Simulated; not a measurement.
# F2TmMg, PBE +U: a self-consistent calculation at fixed positions

Program: an electronic-structure code (development build), plane waves with its own PAW datasets. The cell is a known structure type with other elements put in, then strained and with its atoms displaced. It was generated, and needn't be a real material.

## Input

Lengths are in Å, energies in eV and positions fractional. Keys for the starting density, mixing and convergence are left out.

```yaml
crystal:
  lattice:
    - [1.561763, 2.699315, -0.000958]
    - [-1.573608, 2.706153, -0.010846]
    - [0.022536, -1.814634, 5.897751]
  atoms:
    - { symbol: F, position: [0.204697, 0.285707, 0.665578] }
    - { symbol: F, position: [0.788285, 0.723198, 0.291137] }
    - { symbol: Tm, position: [0.525757, 0.480337, 0.511584], spin: 2.0 }
    - { symbol: Mg, position: [0.994963, 0.005099, 0.991669] }
kpoints:
  mp_grid: { grid: [7, 7, 3], shift: [0.0, 0.5, 0.0] }
magnetization:
  spin_polarized: true
scf:
  occupations: { method: gaussian, width: 0.0188 }
  lower_state_search: "off"
hamiltonian:
  pseudopotentials: { kind: paw }
  xc: pbe
  hubbard:
    projectors: all-electron-ortho-atomic
    sites: [{ l: f, u: 5.63, j: 0.7, site: 2 }]
    double_counting: amf
basis:
  ecutwfc: 420
```

## Result

- Free energy: -16454.4394 eV per cell, -4113.6098 eV per atom (its zero depends on the PAW datasets)
- Energy extrapolated to zero smearing: -16454.4392 eV per cell
- Valence electrons: 47
- k-points at the start of the run: 74
- Spin: collinear
- Total spin moment of the cell: about 0.6 μB

Electrons near each atom are the smooth valence density's integral over a sphere (radii in Å: F 0.96, Tm 1.40, Mg 1.40). The spheres may overlap, only waves up to 11 Å⁻¹ are summed, and the values aren't ionic charges. The spin moments are the program's own, from other spheres that don't overlap.

| Atom | Electrons | Spin moment, μB |
|---|---|---|
| F 1 | 6.95 | 0.02 |
| F 2 | 6.80 | 0.02 |
| Tm 3 | 21.80 | 0.27 |
| Mg 4 | 9.00 | 0.00 |

Eigenvalues of the Hubbard occupation matrices (spin up; spin down):

- Tm 3 4f: 0.26 0.99 1.00 1.00 1.00 1.00 1.00; 0.01 0.99 1.00 1.00 1.00 1.00 1.00

Long-wave Fourier components of the smooth valence density, as its integral over the cell times exp(-iG·r), in electrons:

| h k l | d, Å | Re | Im |
|---|---|---|---|
| 0 0 1 | 5.894 | -16.3 | 1.31 |
| 0 0 2 | 2.947 | 15.3 | -3.50 |
| 0 1 0 | 2.683 | -9.84 | -1.90 |
| 1 0 0 | 2.677 | -5.16 | 2.71 |
| 1 1 -1 | 2.673 | -4.75 | -1.41 |
| 0 1 -1 | 2.603 | 12.5 | 3.56 |
| 1 0 -1 | 2.586 | 11.0 | -0.30 |
| 1 1 0 | 2.582 | 10.9 | -0.47 |
| 1 0 1 | 2.312 | 26.1 | -1.37 |
| 1 1 -2 | 2.310 | 25.8 | -1.14 |
| 0 1 1 | 2.307 | 28.2 | 1.79 |
| 0 1 -2 | 2.163 | 0.94 | -6.22 |
| 1 0 -2 | 2.146 | -2.14 | -1.25 |
| 1 1 1 | 2.143 | -2.46 | 2.11 |

This state isn't known to be the ground state. An open f shell has many self-consistent states, and a run often ends in a higher one.
